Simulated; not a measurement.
# H2Si2La, PBE: a self-consistent calculation at fixed positions

Program: an electronic-structure code (development build), plane waves with its own PAW datasets. The cell is a known structure type with other elements put in, then strained and with its atoms displaced. It was generated, and needn't be a real material.

## Input

Lengths are in Å, energies in eV and positions fractional. Keys for the starting density, mixing and convergence are left out.

```yaml
crystal:
  lattice:
    - [0.024982, 3.994429, -0.00017]
    - [3.953799, 0.024982, -0.001901]
    - [1.991667, 2.009909, -4.809023]
  atoms:
    - { symbol: H, position: [0.758806, 0.173001, 0.473495] }
    - { symbol: H, position: [0.233951, 0.714675, 0.548639] }
    - { symbol: Si, position: [0.301472, 0.37555, 0.260293] }
    - { symbol: Si, position: [0.669429, 0.651891, 0.736431] }
    - { symbol: La, position: [0.011008, 0.999538, 0.969816] }
kpoints:
  mp_grid: { grid: [5, 5, 4], shift: [0.5, 0.5, 0.0] }
magnetization:
  spin_polarized: false
scf:
  occupations: { method: fermi_dirac }
  lower_state_search: "off"
hamiltonian:
  pseudopotentials: { kind: paw }
  xc: pbe
basis:
  ecutwfc: 420
```

## Result

- Free energy: -7551.9638 eV per cell, -1510.3928 eV per atom (its zero depends on the PAW datasets)
- Energy extrapolated to zero smearing: -7551.9291 eV per cell
- Valence electrons: 21
- k-points at the start of the run: 51
- Spin: not polarised

Electrons near each atom are the smooth valence density's integral over a sphere (radii in Å: H 0.66, Si 1.40, La 1.40). The spheres may overlap, only waves up to 11 Å⁻¹ are summed, and the values aren't ionic charges.

| Atom | Electrons |
|---|---|
| H 1 | 0.54 |
| H 2 | 0.52 |
| Si 3 | 3.16 |
| Si 4 | 3.25 |
| La 5 | 8.32 |

Long-wave Fourier components of the smooth valence density, as its integral over the cell times exp(-iG·r), in electrons:

| h k l | d, Å | Re | Im |
|---|---|---|---|
| 0 0 1 | 4.808 | 5.10 | 1.46 |
| 1 0 1 | 3.689 | 2.54 | 0.33 |
| 1 0 0 | 3.688 | 4.10 | -0.53 |
| 0 1 1 | 3.658 | 2.34 | 1.08 |
| 0 1 0 | 3.655 | 3.33 | 0.27 |
| 1 1 1 | 2.828 | 3.94 | 0.09 |
| 1 -1 0 | 2.792 | 3.81 | 0.43 |
| 1 0 2 | 2.500 | 2.64 | 0.93 |
| 1 0 -1 | 2.500 | 3.40 | -0.69 |
| 0 1 2 | 2.491 | 3.86 | 1.12 |
| 0 1 -1 | 2.489 | 3.59 | -0.51 |
| 1 1 2 | 2.438 | 3.65 | 1.00 |
| 1 1 0 | 2.437 | 3.21 | 0.22 |
| 1 -1 -1 | 2.415 | 3.08 | -0.96 |

This state isn't known to be the ground state.
